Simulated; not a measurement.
# Cs2InAgCl6, PBE with spin-orbit coupling: a self-consistent calculation at fixed positions

Program: an electronic-structure code (development build), plane waves with its own PAW datasets. The cell matches entry 1546186 of the Crystallography Open Database, at 0.987 times its volume per atom.

## Input

Lengths are in Å, energies in eV and positions fractional. Keys for the starting density, mixing and convergence are left out.

```yaml
crystal:
  lattice:
    - [0.0, 5.211666, 5.211666]
    - [5.211666, 0.0, 5.211666]
    - [5.211666, 5.211666, 0.0]
  atoms:
    - { symbol: Cs, position: [0.25, 0.25, 0.25] }
    - { symbol: Cs, position: [0.75, 0.75, 0.75] }
    - { symbol: In, position: [0.0, 0.0, 0.0] }
    - { symbol: Ag, position: [0.5, 0.5, 0.5] }
    - { symbol: Cl, position: [0.76021, 0.23979, 0.23979] }
    - { symbol: Cl, position: [0.23979, 0.76021, 0.23979] }
    - { symbol: Cl, position: [0.23979, 0.76021, 0.76021] }
    - { symbol: Cl, position: [0.76021, 0.23979, 0.76021] }
    - { symbol: Cl, position: [0.23979, 0.23979, 0.76021] }
    - { symbol: Cl, position: [0.76021, 0.76021, 0.23979] }
kpoints:
  mp_grid: { grid: [3, 3, 3], shift: [0.0, 0.0, 0.0] }
magnetization:
  noncollinear: true
  spin_orbit: true
scf:
  occupations: { method: fermi_dirac, width: 0.0647 }
hamiltonian:
  pseudopotentials: { kind: paw_fr }
  xc: pbe
basis:
  ecutwfc: 420
```

## Result

- Free energy: -31033.5070 eV per cell, -3103.3507 eV per atom (its zero depends on the PAW datasets)
- Energy extrapolated to zero smearing: -31033.5069 eV per cell
- Valence electrons: 92
- k-points at the start of the run: 4
- Spin: spinor wavefunctions, with every site's spin moment under 0.01 μB

Electrons near each atom are the smooth valence density's integral over a sphere (radii in Å: Cs 1.40, In 1.40, Ag 1.40, Cl 1.28). The spheres may overlap, only waves up to 11 Å⁻¹ are summed, and the values aren't ionic charges.

| Atom | Electrons |
|---|---|
| Cs 1 | 6.68 |
| Cs 2 | 6.68 |
| In 3 | 11.46 |
| Ag 4 | 17.87 |
| Cl 5 | 6.24 |
| Cl 6 | 6.24 |
| Cl 7 | 6.24 |
| Cl 8 | 6.24 |
| Cl 9 | 6.24 |
| Cl 10 | 6.24 |

Long-wave Fourier components of the smooth valence density, as its integral over the cell times exp(-iG·r), in electrons:

| h k l | d, Å | Re | Im |
|---|---|---|---|
| 0 0 1 | 6.018 | -3.70 | 0.00 |
| 0 1 0 | 6.018 | -3.70 | 0.00 |
| 1 0 0 | 6.018 | -3.70 | 0.00 |
| 1 1 1 | 6.018 | -3.70 | 0.00 |
| 0 1 1 | 5.212 | 26.0 | 0.00 |
| 1 0 1 | 5.212 | 26.0 | 0.00 |
| 1 1 0 | 5.212 | 26.0 | 0.00 |
| 1 2 1 | 3.685 | 22.5 | 0.00 |
| 2 1 1 | 3.685 | 22.5 | 0.00 |
| 0 1 -1 | 3.685 | 22.5 | 0.00 |
| 1 0 -1 | 3.685 | 22.5 | 0.00 |
| 1 1 2 | 3.685 | 22.5 | 0.00 |
| 1 -1 0 | 3.685 | 22.5 | 0.00 |
| 0 1 2 | 3.143 | -5.79 | 0.00 |

This state isn't known to be the ground state.
